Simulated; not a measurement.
# F12Sc4, a composed functional: a self-consistent calculation at fixed positions

Program: an electronic-structure code (development build), plane waves with its own PAW datasets. The cell is a known structure type with other elements put in, at an estimated volume. It was generated, and needn't be a real material.

## Input

Lengths are in Å, energies in eV and positions fractional. Keys for the starting density, mixing and convergence are left out.

```yaml
crystal:
  lattice:
    - [6.010696, 0.0, 0.0]
    - [0.0, 6.558793, 0.0]
    - [0.0, 0.0, 4.283273]
  atoms:
    - { symbol: F, position: [0.0269, 0.25, 0.901] }
    - { symbol: F, position: [0.4731, 0.75, 0.401] }
    - { symbol: F, position: [0.5269, 0.25, 0.599] }
    - { symbol: F, position: [0.9731, 0.75, 0.099] }
    - { symbol: F, position: [0.1646, 0.0633, 0.3675] }
    - { symbol: F, position: [0.3354, 0.9367, 0.8675] }
    - { symbol: F, position: [0.6646, 0.4367, 0.1325] }
    - { symbol: F, position: [0.8354, 0.5633, 0.6325] }
    - { symbol: F, position: [0.8354, 0.9367, 0.6325] }
    - { symbol: F, position: [0.6646, 0.0633, 0.1325] }
    - { symbol: F, position: [0.3354, 0.5633, 0.8675] }
    - { symbol: F, position: [0.1646, 0.4367, 0.3675] }
    - { symbol: Sc, position: [0.36724, 0.25, 0.05376] }
    - { symbol: Sc, position: [0.13276, 0.75, 0.55376] }
    - { symbol: Sc, position: [0.86724, 0.25, 0.44624] }
    - { symbol: Sc, position: [0.63276, 0.75, 0.94624] }
kpoints:
  mp_grid: { grid: [3, 3, 4], shift: [0.0, 0.5, 0.0] }
magnetization:
  spin_polarized: false
scf:
  occupations: { method: fermi_dirac }
  lower_state_search: "off"
hamiltonian:
  pseudopotentials: { kind: paw }
  xc: { exchange: rpbe, correlation: pbe }
basis:
  ecutwfc: 420
```

## Result

- Free energy: -18312.1130 eV per cell, -1144.5071 eV per atom (its zero depends on the PAW datasets)
- Energy extrapolated to zero smearing: -18312.1130 eV per cell
- Valence electrons: 128
- k-points at the start of the run: 12
- Spin: not polarised

Electrons near each atom are the smooth valence density's integral over a sphere (radii in Å: F 0.96, Sc 1.40). The spheres may overlap, only waves up to 11 Å⁻¹ are summed, and the values aren't ionic charges.

| Atom | Electrons |
|---|---|
| F 1 | 6.74 |
| F 2 | 6.74 |
| F 3 | 6.74 |
| F 4 | 6.74 |
| F 5 | 6.76 |
| F 6 | 6.76 |
| F 7 | 6.76 |
| F 8 | 6.76 |
| F 9 | 6.76 |
| F 10 | 6.76 |
| F 11 | 6.76 |
| F 12 | 6.76 |
| Sc 13 | 9.55 |
| Sc 14 | 9.55 |
| Sc 15 | 9.55 |
| Sc 16 | 9.55 |

Long-wave Fourier components of the smooth valence density, as its integral over the cell times exp(-iG·r), in electrons:

| h k l | d, Å | Re | Im |
|---|---|---|---|
| 0 1 1 | 3.586 | -9.04 | 0.00 |
| 0 1 -1 | 3.586 | 9.04 | 0.00 |
| 1 0 1 | 3.488 | -14.8 | 0.00 |
| 1 0 -1 | 3.488 | -14.8 | 0.00 |
| 0 2 0 | 3.279 | -17.2 | 0.00 |
| 1 1 1 | 3.080 | -10.7 | 0.00 |
| 1 1 -1 | 3.080 | -10.7 | 0.00 |
| 1 -1 1 | 3.080 | 10.7 | 0.00 |
| 1 -1 -1 | 3.080 | 10.7 | 0.00 |
| 2 0 0 | 3.005 | -2.55 | 0.00 |
| 2 1 0 | 2.732 | 1.51 | 0.00 |
| 2 -1 0 | 2.732 | -1.51 | 0.00 |
| 2 0 1 | 2.460 | -14.7 | 0.00 |
| 2 0 -1 | 2.460 | 14.7 | 0.00 |

This state isn't known to be the ground state.
